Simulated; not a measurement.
# Yb2Sb4Mn4, PBE: a self-consistent calculation at fixed positions

Program: an electronic-structure code (development build), plane waves with its own PAW datasets. The cell is a crystal's, with a point defect. It was generated, and needn't be a real material.

## Input

Lengths are in Å, energies in eV and positions fractional. Keys for the starting density, mixing and convergence are left out.

```yaml
crystal:
  lattice:
    - [6.932887, 3.881826, 0.02713]
    - [-2.30343, 3.86878, 0.010888]
    - [0.01336, 0.028396, 7.407596]
  atoms:
    - { symbol: Yb, position: [0.989466, 0.006842, 0.988067] }
    - { symbol: Yb, position: [0.519941, 0.512262, 0.007214] }
    - { symbol: Sb, position: [0.184283, 0.489242, 0.612751] }
    - { symbol: Mn, position: [0.66568, 0.981864, 0.630367] }
    - { symbol: Mn, position: [0.321767, 0.992874, 0.365212] }
    - { symbol: Mn, position: [0.815815, 0.510302, 0.38081] }
    - { symbol: Sb, position: [0.165449, 0.53633, 0.265968] }
    - { symbol: Sb, position: [0.6465, 0.009269, 0.260237] }
    - { symbol: Mn, position: [0.35445, 0.027038, 0.725507] }
    - { symbol: Sb, position: [0.864164, 0.517905, 0.726432] }
kpoints:
  mp_grid: { grid: [3, 4, 3], shift: [0.5, 0.0, 0.0] }
magnetization:
  spin_polarized: false
scf:
  occupations: { method: fermi_dirac }
  lower_state_search: "off"
hamiltonian:
  pseudopotentials: { kind: paw }
  xc: pbe
basis:
  ecutwfc: 420
```

## Result

- Free energy: -69117.0951 eV per cell, -6911.7095 eV per atom (its zero depends on the PAW datasets)
- Energy extrapolated to zero smearing: -69116.6621 eV per cell
- Valence electrons: 168
- k-points at the start of the run: 19
- Spin: not polarised

Electrons near each atom are the smooth valence density's integral over a sphere (radii in Å: Yb 1.40, Sb 1.40, Mn 1.40). The spheres may overlap, only waves up to 11 Å⁻¹ are summed, and the values aren't ionic charges.

| Atom | Electrons |
|---|---|
| Yb 1 | 21.94 |
| Yb 2 | 21.92 |
| Sb 3 | 13.22 |
| Mn 4 | 14.09 |
| Mn 5 | 14.28 |
| Mn 6 | 14.17 |
| Sb 7 | 13.30 |
| Sb 8 | 13.21 |
| Mn 9 | 14.20 |
| Sb 10 | 13.28 |

Long-wave Fourier components of the smooth valence density, as the integral over the cell of the density times exp(-iG·r), in electrons:

| h k l | d, Å | Re | Im |
|---|---|---|---|
| 1 0 0 | 7.943 | -3.07 | 2.42 |
| 0 0 1 | 7.407 | -1.56 | -0.10 |
| 1 0 1 | 5.436 | -0.62 | 7.36 |
| 1 0 -1 | 5.398 | 1.99 | 1.59 |
| 0 1 0 | 4.501 | 2.34 | 3.82 |
| 2 0 0 | 3.971 | -4.47 | 0.18 |
| 1 -1 0 | 3.961 | -6.97 | -3.06 |
| 1 1 0 | 3.872 | -11.0 | -2.11 |
| 0 1 1 | 3.855 | 4.07 | 3.20 |
| 0 1 -1 | 3.838 | -2.18 | -4.67 |
| 0 0 2 | 3.704 | -5.02 | -0.79 |
| 2 0 1 | 3.510 | 40.3 | 2.50 |
| 1 -1 -1 | 3.494 | 45.9 | -1.28 |
| 1 -1 1 | 3.492 | 54.2 | 7.03 |

This state isn't known to be the ground state. Spin polarisation was switched off, and a magnetic state may lie much lower.
